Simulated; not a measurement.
# CrSrO3, r2SCAN: a self-consistent calculation at fixed positions

Program: an electronic-structure code (development build), plane waves with its own PAW datasets. The cell is a known structure type with other elements put in, at an estimated volume. It was generated, and needn't be a real material.

## Input

Lengths are in Å, energies in eV and positions fractional. Keys for the starting density, mixing and convergence are left out.

```yaml
crystal:
  lattice:
    - [4.11235617, 0.0, 0.0]
    - [0.0, 4.11235617, 0.0]
    - [0.0, 0.0, 4.11235617]
  atoms:
    - { symbol: Cr, position: [0.0, 0.0, 0.0] }
    - { symbol: Sr, position: [0.5, 0.5, 0.5] }
    - { symbol: O, position: [0.5, 0.0, 0.0] }
    - { symbol: O, position: [0.0, 0.5, 0.0] }
    - { symbol: O, position: [0.0, 0.0, 0.5] }
kpoints:
  mp_grid: { grid: [5, 5, 5], shift: [0.5, 0.5, 0.5] }
magnetization:
  spin_polarized: false
scf:
  occupations: { method: gaussian, width: 0.0157 }
  lower_state_search: "off"
hamiltonian:
  pseudopotentials: { kind: paw }
  xc: r2scan
basis:
  ecutwfc: 500
```

## Result

- Free energy: -8646.6194 eV per cell, -1729.3239 eV per atom (its zero depends on the PAW datasets)
- Energy extrapolated to zero smearing: -8646.6173 eV per cell
- Valence electrons: 42
- k-points at the start of the run: 10
- Spin: not polarised

Electrons near each atom are the smooth valence density's integral over a sphere (radii in Å: Cr 1.40, Sr 1.40, O 0.95). The spheres may overlap, only waves up to 11 Å⁻¹ are summed, and the values aren't ionic charges.

| Atom | Electrons |
|---|---|
| Cr 1 | 13.48 |
| Sr 2 | 7.93 |
| O 3 | 5.60 |
| O 4 | 5.60 |
| O 5 | 5.60 |

Long-wave Fourier components of the smooth valence density, as its integral over the cell times exp(-iG·r), in electrons:

| h k l | d, Å | Re | Im |
|---|---|---|---|
| 0 0 1 | 4.112 | 9.81 | 0.00 |
| 0 1 0 | 4.112 | 9.81 | 0.00 |
| 1 0 0 | 4.112 | 9.81 | 0.00 |
| 0 1 1 | 2.908 | 8.98 | 0.00 |
| 0 1 -1 | 2.908 | 8.98 | 0.00 |
| 1 0 1 | 2.908 | 8.98 | 0.00 |
| 1 0 -1 | 2.908 | 8.98 | 0.00 |
| 1 1 0 | 2.908 | 8.98 | 0.00 |
| 1 -1 0 | 2.908 | 8.98 | 0.00 |
| 1 1 1 | 2.374 | -6.72 | 0.00 |
| 1 1 -1 | 2.374 | -6.72 | 0.00 |
| 1 -1 1 | 2.374 | -6.72 | 0.00 |
| 1 -1 -1 | 2.374 | -6.72 | 0.00 |
| 0 0 2 | 2.056 | 18.5 | 0.00 |

This state isn't known to be the ground state.
